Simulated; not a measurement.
# Ta3In5Zn, PBE: a self-consistent calculation at fixed positions

Program: an electronic-structure code (development build), plane waves with its own PAW datasets. The cell is a crystal's, with a point defect. It was generated, and needn't be a real material.

## Input

Lengths are in Å, energies in eV and positions fractional. Keys for the starting density, mixing and convergence are left out.

```yaml
crystal:
  lattice:
    - [2.653833, 4.593529, -0.000698]
    - [-2.657029, 4.595374, -0.000613]
    - [-0.000132, -0.001168, 8.192097]
  atoms:
    - { symbol: Ta, position: [0.484732, 0.490349, 0.49517] }
    - { symbol: Ta, position: [0.503451, 0.00393, 0.846224] }
    - { symbol: Ta, position: [0.995985, 0.526496, 0.175328] }
    - { symbol: In, position: [0.168397, 0.180087, 0.503406] }
    - { symbol: In, position: [0.826124, 0.340489, 0.835023] }
    - { symbol: In, position: [0.658167, 0.175381, 0.158529] }
    - { symbol: Zn, position: [0.86167, 0.810319, 0.495341] }
    - { symbol: In, position: [0.125996, 0.706507, 0.84308] }
    - { symbol: In, position: [0.319757, 0.823734, 0.155522] }
kpoints:
  mp_grid: { grid: [4, 4, 3], shift: [0.0, 0.0, 0.5] }
magnetization:
  spin_polarized: false
scf:
  occupations: { method: fermi_dirac, width: 0.0166 }
  lower_state_search: "off"
hamiltonian:
  pseudopotentials: { kind: paw }
  xc: pbe
basis:
  ecutwfc: 420
```

## Result

- Free energy: -61099.6822 eV per cell, -6788.8536 eV per atom (its zero depends on the PAW datasets)
- Energy extrapolated to zero smearing: -61099.6753 eV per cell
- Valence electrons: 116
- k-points at the start of the run: 26
- Spin: not polarised

Electrons near each atom are the smooth valence density's integral over a sphere (radii in Å: Ta 1.40, In 1.40, Zn 1.40). The spheres may overlap, only waves up to 11 Å⁻¹ are summed, and the values aren't ionic charges.

| Atom | Electrons |
|---|---|
| Ta 1 | 10.82 |
| Ta 2 | 10.91 |
| Ta 3 | 10.90 |
| In 4 | 11.51 |
| In 5 | 11.55 |
| In 6 | 11.57 |
| Zn 7 | 11.14 |
| In 8 | 11.57 |
| In 9 | 11.59 |

Long-wave Fourier components of the smooth valence density, as its integral over the cell times exp(-iG·r), in electrons:

| h k l | d, Å | Re | Im |
|---|---|---|---|
| 0 0 1 | 8.192 | 2.82 | -0.94 |
| 0 1 0 | 4.599 | -0.36 | 2.33 |
| 1 0 0 | 4.597 | 4.01 | -0.40 |
| 1 1 0 | 4.595 | 1.21 | 4.88 |
| 0 0 2 | 4.096 | 4.01 | 1.45 |
| 0 1 -1 | 4.011 | 1.68 | 0.18 |
| 0 1 1 | 4.010 | 3.88 | 3.14 |
| 1 0 -1 | 4.009 | -0.81 | -0.27 |
| 1 0 1 | 4.008 | -4.13 | 4.08 |
| 1 1 -1 | 4.008 | 1.33 | -0.25 |
| 1 1 1 | 4.007 | 5.61 | -1.38 |
| 0 1 -2 | 3.059 | 2.21 | 1.20 |
| 0 1 2 | 3.059 | 0.79 | -0.39 |
| 1 0 -2 | 3.058 | 2.43 | -5.36 |

This state isn't known to be the ground state.
